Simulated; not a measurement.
# Cl6Cr2Cs2, a composed functional: a self-consistent calculation at fixed positions

Program: an electronic-structure code (development build), plane waves with its own PAW datasets. The cell is a known structure type with other elements put in, then strained and with its atoms displaced. It was generated, and needn't be a real material.

## Input

Lengths are in Å, energies in eV and positions fractional. Keys for the starting density, mixing and convergence are left out.

```yaml
crystal:
  lattice:
    - [3.816705, 6.25628, -0.143433]
    - [-3.394125, 6.012302, -0.046841]
    - [-0.082819, -0.094191, 6.16677]
  atoms:
    - { symbol: Cl, position: [0.12972, 0.666278, 0.287666] }
    - { symbol: Cl, position: [0.344208, 0.844427, 0.779967] }
    - { symbol: Cl, position: [0.195885, 0.13851, 0.285866] }
    - { symbol: Cl, position: [0.866883, 0.336969, 0.789829] }
    - { symbol: Cl, position: [0.680178, 0.176119, 0.275043] }
    - { symbol: Cl, position: [0.819442, 0.852853, 0.752969] }
    - { symbol: Cr, position: [0.992289, 0.996217, 0.984125] }
    - { symbol: Cr, position: [0.014876, 0.013751, 0.467397] }
    - { symbol: Cs, position: [0.3388, 0.346957, 0.757106] }
    - { symbol: Cs, position: [0.653283, 0.670173, 0.233301] }
kpoints:
  mp_grid: { grid: [3, 3, 3], shift: [0.0, 0.5, 0.0] }
magnetization:
  spin_polarized: false
scf:
  occupations: { method: fermi_dirac, width: 0.1353 }
  lower_state_search: "off"
hamiltonian:
  pseudopotentials: { kind: paw }
  xc: { exchange: r2scan, correlation: pbesol }
basis:
  ecutwfc: 500
```

## Result

- Free energy: -24696.8422 eV per cell, -2469.6842 eV per atom (its zero depends on the PAW datasets)
- Energy extrapolated to zero smearing: -24696.5069 eV per cell
- Valence electrons: 88
- k-points at the start of the run: 14
- Spin: not polarised

Electrons near each atom are the smooth valence density's integral over a sphere (radii in Å: Cl 1.28, Cr 1.40, Cs 1.40). The spheres may overlap, only waves up to 11 Å⁻¹ are summed, and the values aren't ionic charges.

| Atom | Electrons |
|---|---|
| Cl 1 | 6.26 |
| Cl 2 | 6.24 |
| Cl 3 | 6.31 |
| Cl 4 | 6.26 |
| Cl 5 | 6.26 |
| Cl 6 | 6.26 |
| Cr 7 | 12.91 |
| Cr 8 | 13.08 |
| Cs 9 | 6.69 |
| Cs 10 | 6.70 |

Long-wave Fourier components of the smooth valence density, as its integral over the cell times exp(-iG·r), in electrons:

| h k l | d, Å | Re | Im |
|---|---|---|---|
| 1 0 0 | 6.396 | 24.3 | -0.41 |
| 0 0 1 | 6.163 | 0.23 | -1.13 |
| 1 1 0 | 6.122 | 22.5 | -1.90 |
| 0 1 0 | 6.029 | 25.1 | -0.48 |
| 1 0 -1 | 4.524 | -1.26 | 4.61 |
| 1 1 -1 | 4.409 | 0.89 | 1.67 |
| 1 0 1 | 4.356 | -0.30 | 2.05 |
| 0 1 1 | 4.324 | -0.34 | 0.53 |
| 0 1 -1 | 4.295 | -1.08 | 3.13 |
| 1 1 1 | 4.281 | 0.04 | -2.33 |
| 2 1 0 | 3.658 | 18.9 | 1.06 |
| 1 -1 0 | 3.598 | 19.7 | 0.14 |
| 1 2 0 | 3.451 | 19.1 | -4.01 |
| 2 1 -1 | 3.201 | -2.94 | 3.91 |

This state isn't known to be the ground state.
